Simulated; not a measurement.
# Co2VGa, a composed functional: a self-consistent calculation at fixed positions

Program: an electronic-structure code (development build), plane waves with its own PAW datasets. The cell matches entry 1524871 of the Crystallography Open Database, at 1.038 times its volume per atom.

## Input

Lengths are in Å, energies in eV and positions fractional. Keys for the starting density, mixing and convergence are left out.

```yaml
crystal:
  lattice:
    - [0.0, 2.927389, 2.927389]
    - [2.927389, 0.0, 2.927389]
    - [2.927389, 2.927389, 0.0]
  atoms:
    - { symbol: Co, position: [0.25, 0.25, 0.25] }
    - { symbol: Co, position: [0.75, 0.75, 0.75] }
    - { symbol: V, position: [0.5, 0.5, 0.5] }
    - { symbol: Ga, position: [0.0, 0.0, 0.0] }
kpoints:
  mp_grid: { grid: [5, 5, 5], shift: [0.0, 0.0, 0.0] }
magnetization:
  spin_polarized: false
scf:
  occupations: { method: fermi_dirac }
  lower_state_search: "off"
hamiltonian:
  pseudopotentials: { kind: paw }
  xc:
    exchange: { pbe: { weight: 1.0, kappa: 0.477, mu: 0.2409 } }
    correlation: pbe
basis:
  ecutwfc: 420
```

## Result

- Free energy: -16952.7185 eV per cell, -4238.1796 eV per atom (its zero depends on the PAW datasets)
- Energy extrapolated to zero smearing: -16952.6072 eV per cell
- Valence electrons: 60
- k-points at the start of the run: 10
- Spin: not polarised

Electrons near each atom are the smooth valence density's integral over a sphere (radii in Å: Co 1.39, V 1.40, Ga 1.40). The spheres may overlap, only waves up to 11 Å⁻¹ are summed, and the values aren't ionic charges.

| Atom | Electrons |
|---|---|
| Co 1 | 17.02 |
| Co 2 | 17.02 |
| V 3 | 12.51 |
| Ga 4 | 12.59 |

Long-wave Fourier components of the smooth valence density, as its integral over the cell times exp(-iG·r), in electrons:

| h k l | d, Å | Re | Im |
|---|---|---|---|
| 0 0 1 | 3.380 | 0.66 | 0.00 |
| 0 1 0 | 3.380 | 0.66 | 0.00 |
| 1 0 0 | 3.380 | 0.66 | 0.00 |
| 1 1 1 | 3.380 | 0.66 | 0.00 |
| 0 1 1 | 2.927 | -7.81 | 0.00 |
| 1 0 1 | 2.927 | -7.81 | 0.00 |
| 1 1 0 | 2.927 | -7.81 | 0.00 |
| 0 1 -1 | 2.070 | 32.6 | 0.00 |
| 1 0 -1 | 2.070 | 32.6 | 0.00 |
| 1 1 2 | 2.070 | 32.6 | 0.00 |
| 1 2 1 | 2.070 | 32.6 | 0.00 |
| 1 -1 0 | 2.070 | 32.6 | 0.00 |
| 2 1 1 | 2.070 | 32.6 | 0.00 |
| 0 1 2 | 1.765 | 1.44 | 0.00 |

This state isn't known to be the ground state.
